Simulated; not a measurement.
# Cd3In4S7, PBE: a self-consistent calculation at fixed positions

Program: an electronic-structure code (development build), plane waves with its own PAW datasets. The cell is a crystal's, with a point defect. It was generated, and needn't be a real material.

## Input

Lengths are in Å, energies in eV and positions fractional. Keys for the starting density, mixing and convergence are left out.

```yaml
crystal:
  lattice:
    - [-0.014219, 5.331449, 5.330763]
    - [5.293913, 0.01583, 5.300714]
    - [5.315184, 5.322671, -0.005441]
  atoms:
    - { symbol: Cd, position: [0.985245, 0.982481, 0.000467] }
    - { symbol: Cd, position: [0.242235, 0.232502, 0.260096] }
    - { symbol: In, position: [0.63353, 0.654391, 0.586445] }
    - { symbol: In, position: [0.13293, 0.61767, 0.605359] }
    - { symbol: In, position: [0.601301, 0.648344, 0.128886] }
    - { symbol: In, position: [0.601128, 0.128127, 0.608779] }
    - { symbol: S, position: [0.442419, 0.38273, 0.363898] }
    - { symbol: S, position: [0.420454, 0.895636, 0.857325] }
    - { symbol: Cd, position: [0.393398, 0.376237, 0.834966] }
    - { symbol: S, position: [0.868358, 0.421229, 0.878952] }
    - { symbol: S, position: [0.860984, 0.371022, 0.359817] }
    - { symbol: S, position: [0.871623, 0.868308, 0.848727] }
    - { symbol: S, position: [0.412135, 0.820574, 0.36544] }
    - { symbol: S, position: [0.838235, 0.89754, 0.410926] }
kpoints:
  mp_grid: { grid: [3, 3, 3], shift: [0.0, 0.5, 0.0] }
magnetization:
  spin_polarized: false
scf:
  occupations: { method: fermi_dirac }
  lower_state_search: "off"
hamiltonian:
  pseudopotentials: { kind: paw }
  xc: pbe
basis:
  ecutwfc: 420
```

## Result

- Free energy: -53468.6911 eV per cell, -3819.1922 eV per atom (its zero depends on the PAW datasets)
- Energy extrapolated to zero smearing: -53468.6373 eV per cell
- Valence electrons: 154
- k-points at the start of the run: 14
- Spin: not polarised

Electrons near each atom are the smooth valence density's integral over a sphere (radii in Å: Cd 1.40, In 1.40, S 1.32). The spheres may overlap, only waves up to 11 Å⁻¹ are summed, and the values aren't ionic charges.

| Atom | Electrons |
|---|---|
| Cd 1 | 18.75 |
| Cd 2 | 18.85 |
| In 3 | 11.60 |
| In 4 | 11.59 |
| In 5 | 11.93 |
| In 6 | 12.13 |
| S 7 | 5.66 |
| S 8 | 5.55 |
| Cd 9 | 19.00 |
| S 10 | 5.35 |
| S 11 | 5.42 |
| S 12 | 5.43 |
| S 13 | 5.67 |
| S 14 | 5.57 |

Long-wave Fourier components of the smooth valence density, as its integral over the cell times exp(-iG·r), in electrons:

| h k l | d, Å | Re | Im |
|---|---|---|---|
| 1 0 0 | 6.159 | -13.8 | -5.54 |
| 0 0 1 | 6.146 | 2.48 | 6.56 |
| 1 1 1 | 6.137 | -14.2 | 5.41 |
| 0 1 0 | 6.113 | -4.63 | -6.19 |
| 1 0 1 | 5.319 | 6.32 | -10.7 |
| 1 1 0 | 5.318 | -2.40 | 13.5 |
| 0 1 1 | 5.312 | 4.54 | -10.4 |
| 1 0 -1 | 3.771 | 19.6 | 3.25 |
| 2 1 1 | 3.770 | 42.5 | 13.1 |
| 1 1 2 | 3.761 | 19.4 | 2.35 |
| 1 -1 0 | 3.756 | 42.1 | 1.33 |
| 0 1 -1 | 3.752 | 18.5 | 3.74 |
| 1 2 1 | 3.746 | 42.0 | 8.36 |
| 2 1 0 | 3.216 | 28.5 | 15.8 |

This state isn't known to be the ground state.
